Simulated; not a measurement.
# Ta2N6Ag2, Hartree-Fock: a self-consistent calculation at fixed positions

Program: an electronic-structure code (development build), plane waves with its own PAW datasets. The cell is a known structure type with other elements put in, at an estimated volume. It was generated, and needn't be a real material.

## Input

Lengths are in Å, energies in eV and positions fractional. Keys for the starting density, mixing and convergence are left out.

```yaml
crystal:
  lattice:
    - [2.838383, 0.0, 0.0]
    - [1.419191, -5.911706, 0.0]
    - [0.0, 0.0, -6.515625]
  atoms:
    - { symbol: Ta, position: [0.2621, 0.4758, 0.75] }
    - { symbol: Ta, position: [0.7379, 0.5242, 0.25] }
    - { symbol: "N", position: [0.893, 0.214, 0.75] }
    - { symbol: "N", position: [0.107, 0.786, 0.25] }
    - { symbol: Ag, position: [0.0, 0.0, 0.5] }
    - { symbol: Ag, position: [0.0, 0.0, 0.0] }
    - { symbol: "N", position: [0.672, 0.656, 0.575] }
    - { symbol: "N", position: [0.328, 0.344, 0.075] }
    - { symbol: "N", position: [0.328, 0.344, 0.425] }
    - { symbol: "N", position: [0.672, 0.656, 0.925] }
kpoints:
  mp_grid: { grid: [5, 2, 2], shift: [0, 0, 0] }
magnetization:
  spin_polarized: false
scf:
  occupations: { method: fermi_dirac }
hamiltonian:
  pseudopotentials: { kind: paw }
  xc: hf
basis:
  ecutwfc: 420
```

## Result

The hybrid ran on the mesh above. Its free energy and density were then corrected to a 6×3×3 mesh, by adding the change that a PBE run showed between the two meshes.

- Free energy: -36925.9466 eV per cell, -3692.5947 eV per atom (its zero depends on the PAW datasets)
- Valence electrons: 94
- k-points at the start of the run: 12
- Spin: not polarised

Electrons near each atom are the smooth valence density's integral over a sphere (radii in Å: Ta 1.40, N 1.02, Ag 1.40). The spheres may overlap, only waves up to 11 Å⁻¹ are summed, and the values aren't ionic charges.

| Atom | Electrons |
|---|---|
| Ta 1 | 11.66 |
| Ta 2 | 11.66 |
| N 3 | 4.99 |
| N 4 | 4.99 |
| Ag 5 | 18.22 |
| Ag 6 | 18.22 |
| N 7 | 4.93 |
| N 8 | 4.93 |
| N 9 | 4.93 |
| N 10 | 4.93 |

Long-wave Fourier components of the smooth valence density, as its integral over the cell times exp(-iG·r), in electrons:

| h k l | d, Å | Re | Im |
|---|---|---|---|
| 0 1 0 | 5.912 | 4.88 | 0.00 |
| 0 1 1 | 4.378 | 4.57 | 0.00 |
| 0 1 -1 | 4.378 | -4.57 | 0.00 |
| 0 0 2 | 3.258 | 14.0 | 0.00 |
| 0 2 0 | 2.956 | 25.8 | 0.00 |
| 0 1 2 | 2.853 | 30.5 | 0.00 |
| 0 1 -2 | 2.853 | 30.5 | 0.00 |
| 1 0 0 | 2.760 | 21.8 | 0.00 |
| 1 1 0 | 2.760 | 21.8 | 0.00 |
| 0 2 1 | 2.692 | 4.80 | 0.00 |
| 0 2 -1 | 2.692 | -4.80 | 0.00 |
| 1 0 1 | 2.541 | 2.00 | 0.00 |
| 1 0 -1 | 2.541 | -2.00 | 0.00 |
| 1 1 1 | 2.541 | -1.94 | 0.00 |

This state isn't known to be the ground state.
